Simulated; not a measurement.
# Zr4Ni2, a composed functional: a self-consistent calculation at fixed positions

Program: an electronic-structure code (development build), plane waves with its own PAW datasets. The cell matches entry 1539772 of the Crystallography Open Database, at 0.992 times its volume per atom.

## Input

Lengths are in Å, energies in eV and positions fractional. Keys for the starting density, mixing and convergence are left out.

```yaml
crystal:
  lattice:
    - [0.0, 0.0, 5.250616]
    - [3.23452, -3.23452, 2.625308]
    - [3.23452, 3.23452, -2.625308]
  atoms:
    - { symbol: Zr, position: [0.6641, 0.5, 0.8282] }
    - { symbol: Zr, position: [0.1641, 0.1718, 0.5] }
    - { symbol: Zr, position: [0.3359, 0.5, 0.1718] }
    - { symbol: Zr, position: [0.8359, 0.8282, 0.5] }
    - { symbol: Ni, position: [0.25, 0.0, 0.0] }
    - { symbol: Ni, position: [0.75, 0.0, 0.0] }
kpoints:
  mp_grid: { grid: [5, 4, 4], shift: [0.0, 0.5, 0.5] }
magnetization:
  spin_polarized: false
scf:
  occupations: { method: fermi_dirac }
  lower_state_search: "off"
hamiltonian:
  pseudopotentials: { kind: paw }
  xc: { exchange: { pbe: 0.19, slater: 0.81 }, correlation: pbe }
basis:
  ecutwfc: 420
```

## Result

- Free energy: -27771.3189 eV per cell, -4628.5531 eV per atom (its zero depends on the PAW datasets)
- Energy extrapolated to zero smearing: -27771.2065 eV per cell
- Valence electrons: 84
- k-points at the start of the run: 26
- Spin: not polarised

Electrons near each atom are the smooth valence density's integral over a sphere (radii in Å: Zr 1.40, Ni 1.38). The spheres may overlap, only waves up to 11 Å⁻¹ are summed, and the values aren't ionic charges.

| Atom | Electrons |
|---|---|
| Zr 1 | 10.06 |
| Zr 2 | 10.06 |
| Zr 3 | 10.06 |
| Zr 4 | 10.06 |
| Ni 5 | 17.84 |
| Ni 6 | 17.84 |

Long-wave Fourier components of the smooth valence density, as its integral over the cell times exp(-iG·r), in electrons:

| h k l | d, Å | Re | Im |
|---|---|---|---|
| 0 0 1 | 4.574 | 22.5 | 0.00 |
| 0 1 0 | 4.574 | 22.5 | 0.00 |
| 0 1 1 | 3.235 | 16.0 | 0.00 |
| 0 1 -1 | 3.235 | 16.0 | 0.00 |
| 2 1 -1 | 2.625 | -5.56 | 0.00 |
| 1 0 1 | 2.534 | -14.2 | 0.00 |
| 1 0 -2 | 2.534 | 14.2 | 0.00 |
| 1 1 1 | 2.534 | 14.2 | 0.00 |
| 1 1 -2 | 2.534 | -14.2 | 0.00 |
| 1 2 0 | 2.534 | -14.2 | 0.00 |
| 1 2 -1 | 2.534 | 14.2 | 0.00 |
| 1 -1 0 | 2.534 | 14.2 | 0.00 |
| 1 -1 -1 | 2.534 | -14.2 | 0.00 |
| 0 0 2 | 2.287 | 26.5 | 0.00 |

This state isn't known to be the ground state.
